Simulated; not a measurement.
# SGa, a composed functional: a self-consistent calculation at fixed positions

Program: an electronic-structure code (development build), plane waves with its own PAW datasets. The system is an isolated atom, molecule or cluster in a periodic box.

## Input

Lengths are in Å, energies in eV and positions fractional. Keys for the starting density, mixing and convergence are left out.

```yaml
crystal:
  lattice:
    - [11.3215, 0.0, 0.0]
    - [0.0, 11.3215, 0.0]
    - [0.0, 0.0, 11.3215]
  atoms:
    - { symbol: S, position: [0.5, 0.5, 0.397152753], spin: 0.5 }
    - { symbol: Ga, position: [0.5, 0.5, 0.602847247], spin: 0.5 }
kpoints:
  mp_grid: { grid: [1, 1, 1], shift: [0, 0, 0] }
magnetization:
  spin_polarized: true
scf:
  occupations: { method: fermi_dirac, width: 0.0793 }
hamiltonian:
  pseudopotentials: { kind: paw }
  xc:
    exchange: pbe
    correlation: pbe
    exx: [{ coeff: 0.234, omega: 0.634 }, { coeff: 0.104 }]
basis:
  ecutwfc: 420
```

## Result

- Free energy: -4683.7957 eV per cell, -2341.8979 eV per atom (its zero depends on the PAW datasets)
- Energy extrapolated to zero smearing: -4683.7955 eV per cell
- Valence electrons: 19
- k-points at the start of the run: 1
- Spin: collinear
- Total spin moment of the cell: about 1.0 μB

Electrons near each atom are the smooth valence density's integral over a sphere (radii in Å: S 1.32, Ga 1.40). The spheres may overlap, only waves up to 11 Å⁻¹ are summed, and the values aren't ionic charges. The spin moments are the program's own, from other spheres that don't overlap.

| Atom | Electrons | Spin moment, μB |
|---|---|---|
| S 1 | 5.02 | 0.52 |
| Ga 2 | 11.64 | 0.02 |

Long-wave Fourier components of the smooth valence density, as its integral over the cell times exp(-iG·r), in electrons:

| h k l | d, Å | Re | Im |
|---|---|---|---|
| 0 0 1 | 11.322 | -14.5 | 3.92 |
| 0 1 0 | 11.322 | -18.2 | 0.02 |
| 1 0 0 | 11.322 | -18.2 | 0.02 |
| 0 1 1 | 8.005 | 13.9 | -3.94 |
| 0 1 -1 | 8.005 | 13.9 | 3.94 |
| 1 0 1 | 8.005 | 13.9 | -3.94 |
| 1 0 -1 | 8.005 | 13.9 | 3.94 |
| 1 1 0 | 8.005 | 17.6 | -0.04 |
| 1 -1 0 | 8.005 | 17.4 | 0.00 |
| 1 1 1 | 6.537 | -13.4 | 3.92 |
| 1 1 -1 | 6.537 | -13.4 | -3.93 |
| 1 -1 1 | 6.537 | -13.3 | 3.98 |
| 1 -1 -1 | 6.537 | -13.3 | -3.98 |
| 0 0 2 | 5.661 | 4.33 | -6.13 |

This state isn't known to be the ground state.
